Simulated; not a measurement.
# PbS4Cd, PBE: a self-consistent calculation at fixed positions

Program: an electronic-structure code (development build), plane waves with its own PAW datasets. The cell is a known structure type with other elements put in, at an estimated volume. It was generated, and needn't be a real material.

## Input

Lengths are in Å, energies in eV and positions fractional. Keys for the starting density, mixing and convergence are left out.

```yaml
crystal:
  lattice:
    - [0.0, 0.0, 4.441485]
    - [5.887789, -5.887789, 2.220743]
    - [5.887789, 5.887789, -2.220743]
  atoms:
    - { symbol: Pb, position: [0.0, 0.0, 0.0] }
    - { symbol: S, position: [0.424, 0.014, 0.282] }
    - { symbol: S, position: [0.562, 0.282, 0.986] }
    - { symbol: S, position: [0.156, 0.986, 0.718] }
    - { symbol: S, position: [0.858, 0.718, 0.014] }
    - { symbol: Cd, position: [0.75, 0.5, 0.5] }
kpoints:
  mp_grid: { grid: [4, 2, 2], shift: [0.5, 0.0, 0.0] }
magnetization:
  spin_polarized: false
scf:
  occupations: { method: fermi_dirac, width: 0.0102 }
  lower_state_search: "off"
hamiltonian:
  pseudopotentials: { kind: paw }
  xc: pbe
basis:
  ecutwfc: 420
```

## Result

- Free energy: -23762.2017 eV per cell, -3960.3670 eV per atom (its zero depends on the PAW datasets)
- Energy extrapolated to zero smearing: -23762.1957 eV per cell
- Valence electrons: 58
- k-points at the start of the run: 8
- Spin: not polarised

Electrons near each atom are the smooth valence density's integral over a sphere (radii in Å: Pb 1.40, S 1.32, Cd 1.40). The spheres may overlap, only waves up to 11 Å⁻¹ are summed, and the values aren't ionic charges.

| Atom | Electrons |
|---|---|
| Pb 1 | 11.86 |
| S 2 | 4.88 |
| S 3 | 4.88 |
| S 4 | 4.88 |
| S 5 | 4.88 |
| Cd 6 | 18.48 |

Long-wave Fourier components of the smooth valence density, as its integral over the cell times exp(-iG·r), in electrons:

| h k l | d, Å | Re | Im |
|---|---|---|---|
| 0 0 1 | 8.327 | 2.50 | 0.00 |
| 0 1 0 | 8.327 | 2.50 | 0.00 |
| 0 1 1 | 5.888 | 25.2 | 0.00 |
| 0 1 -1 | 5.888 | 25.2 | 0.00 |
| 0 0 2 | 4.163 | 25.9 | 0.00 |
| 0 2 0 | 4.163 | 25.9 | 0.00 |
| 1 1 -1 | 4.156 | 7.20 | 15.4 |
| 1 0 0 | 4.156 | 7.20 | 15.4 |
| 1 0 -1 | 4.156 | 7.20 | -15.4 |
| 1 1 0 | 4.156 | 7.20 | -15.4 |
| 0 1 2 | 3.724 | -12.5 | 0.00 |
| 0 1 -2 | 3.724 | -15.3 | 0.00 |
| 0 2 1 | 3.724 | -15.3 | 0.00 |
| 0 2 -1 | 3.724 | -12.5 | 0.00 |

This state isn't known to be the ground state.
